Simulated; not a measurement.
# Ge8Cl4, a composed functional: a self-consistent calculation at fixed positions

Program: an electronic-structure code (development build), plane waves with its own PAW datasets. The cell is a known structure type with other elements put in, at an estimated volume. It was generated, and needn't be a real material.

## Input

Lengths are in Å, energies in eV and positions fractional. Keys for the starting density, mixing and convergence are left out.

```yaml
crystal:
  lattice:
    - [-4.72294, 2.730325, 0.0]
    - [0.0, 2.730325, 9.292066]
    - [4.72294, 2.730325, 0.0]
  atoms:
    - { symbol: Ge, position: [0.83362, 0.0, 0.16638] }
    - { symbol: Ge, position: [0.16638, 0.0, 0.83362] }
    - { symbol: Ge, position: [0.91638, 0.5, 0.08362] }
    - { symbol: Ge, position: [0.58362, 0.5, 0.41638] }
    - { symbol: Ge, position: [0.58347, 0.83306, 0.58347] }
    - { symbol: Ge, position: [0.41653, 0.16694, 0.41653] }
    - { symbol: Ge, position: [0.16653, 0.66694, 0.66653] }
    - { symbol: Ge, position: [0.33347, 0.33306, 0.83347] }
    - { symbol: Cl, position: [0.87252, 0.25496, 0.87252] }
    - { symbol: Cl, position: [0.12748, 0.74504, 0.12748] }
    - { symbol: Cl, position: [0.87748, 0.24504, 0.37748] }
    - { symbol: Cl, position: [0.62252, 0.75496, 0.12252] }
kpoints:
  mp_grid: { grid: [4, 2, 4], shift: [0.0, 0.5, 0.0] }
magnetization:
  spin_polarized: false
scf:
  occupations: { method: gaussian, width: 0.1236 }
  lower_state_search: "off"
hamiltonian:
  pseudopotentials: { kind: paw }
  xc: { exchange: r2scan, correlation: pbe }
basis:
  ecutwfc: 500
```

## Result

- Free energy: -38744.4416 eV per cell, -3228.7035 eV per atom (its zero depends on the PAW datasets)
- Energy extrapolated to zero smearing: -38744.4216 eV per cell
- Valence electrons: 140
- k-points at the start of the run: 10
- Spin: not polarised

Electrons near each atom are the smooth valence density's integral over a sphere (radii in Å: Ge 1.40, Cl 1.28). The spheres may overlap, only waves up to 11 Å⁻¹ are summed, and the values aren't ionic charges.

| Atom | Electrons |
|---|---|
| Ge 1 | 12.45 |
| Ge 2 | 12.46 |
| Ge 3 | 12.45 |
| Ge 4 | 12.46 |
| Ge 5 | 12.43 |
| Ge 6 | 12.43 |
| Ge 7 | 12.43 |
| Ge 8 | 12.43 |
| Cl 9 | 6.33 |
| Cl 10 | 6.33 |
| Cl 11 | 6.33 |
| Cl 12 | 6.33 |

Long-wave Fourier components of the smooth valence density, as its integral over the cell times exp(-iG·r), in electrons:

| h k l | d, Å | Re | Im |
|---|---|---|---|
| 0 2 0 | 4.646 | 2.45 | 0.00 |
| 0 0 1 | 4.582 | -1.28 | 1.28 |
| 0 1 1 | 4.582 | -1.27 | -1.27 |
| 1 0 0 | 4.582 | -1.28 | -1.28 |
| 1 1 0 | 4.582 | -1.27 | 1.27 |
| 1 1 -1 | 4.210 | -0.53 | 0.00 |
| 1 -1 -1 | 4.210 | -0.53 | 0.00 |
| 0 1 -1 | 3.758 | 4.23 | -4.23 |
| 0 2 1 | 3.758 | 4.24 | -4.24 |
| 1 2 0 | 3.758 | 4.24 | 4.24 |
| 1 -1 0 | 3.758 | 4.23 | -4.23 |
| 0 2 -1 | 2.922 | 21.3 | 21.3 |
| 0 3 1 | 2.922 | 21.3 | 21.3 |
| 1 3 0 | 2.922 | 21.3 | -21.3 |

This state isn't known to be the ground state.
